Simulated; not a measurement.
# Rb2Br6Mn2, r2SCAN: a self-consistent calculation at fixed positions

Program: an electronic-structure code (development build), plane waves with its own PAW datasets. The cell matches entry 1532234 of the Crystallography Open Database, at 1.024 times its volume per atom.

## Input

Lengths are in Å, energies in eV and positions fractional. Keys for the starting density, mixing and convergence are left out.

```yaml
crystal:
  lattice:
    - [3.760045, 6.512588, 0.0]
    - [-3.760045, 6.512588, 0.0]
    - [0.0, 0.0, 6.593936]
  atoms:
    - { symbol: Rb, position: [0.3333, 0.3334, 0.75] }
    - { symbol: Rb, position: [0.6666, 0.6667, 0.25] }
    - { symbol: Br, position: [0.16, 0.16, 0.25] }
    - { symbol: Br, position: [0.84, 0.32, 0.75] }
    - { symbol: Br, position: [0.68, 0.16, 0.25] }
    - { symbol: Br, position: [0.84, 0.84, 0.75] }
    - { symbol: Br, position: [0.16, 0.68, 0.25] }
    - { symbol: Br, position: [0.32, 0.84, 0.75] }
    - { symbol: Mn, position: [0.0, 0.0, 0.0] }
    - { symbol: Mn, position: [0.0, 0.0, 0.5] }
kpoints:
  mp_grid: { grid: [3, 3, 3], shift: [0.0, 0.0, 0.0] }
magnetization:
  spin_polarized: false
scf:
  occupations: { method: fermi_dirac }
  lower_state_search: "off"
hamiltonian:
  pseudopotentials: { kind: paw }
  xc: r2scan
basis:
  ecutwfc: 500
```

## Result

- Free energy: -31129.8275 eV per cell, -3112.9828 eV per atom (its zero depends on the PAW datasets)
- Energy extrapolated to zero smearing: -31129.6540 eV per cell
- Valence electrons: 90
- k-points at the start of the run: 8
- Spin: not polarised

Electrons near each atom are the smooth valence density's integral over a sphere (radii in Å: Rb 1.40, Br 1.40, Mn 1.40). The spheres may overlap, only waves up to 11 Å⁻¹ are summed, and the values aren't ionic charges.

| Atom | Electrons |
|---|---|
| Rb 1 | 7.42 |
| Rb 2 | 7.42 |
| Br 3 | 6.10 |
| Br 4 | 6.10 |
| Br 5 | 6.10 |
| Br 6 | 6.10 |
| Br 7 | 6.10 |
| Br 8 | 6.10 |
| Mn 9 | 14.03 |
| Mn 10 | 14.03 |

Long-wave Fourier components of the smooth valence density, as its integral over the cell times exp(-iG·r), in electrons:

| h k l | d, Å | Re | Im |
|---|---|---|---|
| 1 0 0 | 6.513 | 27.6 | 0.00 |
| 0 1 0 | 6.513 | 27.6 | 0.00 |
| 1 1 0 | 6.513 | 27.6 | 0.00 |
| 1 0 1 | 4.634 | 2.99 | 0.00 |
| 1 0 -1 | 4.634 | -2.99 | 0.00 |
| 0 1 1 | 4.634 | 2.99 | 0.00 |
| 0 1 -1 | 4.634 | -2.99 | 0.00 |
| 1 1 1 | 4.634 | -2.99 | 0.00 |
| 1 1 -1 | 4.634 | 2.99 | 0.00 |
| 1 -1 0 | 3.760 | 25.6 | 0.01 |
| 2 1 0 | 3.760 | 25.6 | 0.00 |
| 1 2 0 | 3.760 | 25.6 | 0.00 |
| 0 0 2 | 3.297 | -7.89 | 0.00 |
| 2 0 0 | 3.256 | 7.24 | 0.00 |

This state isn't known to be the ground state.
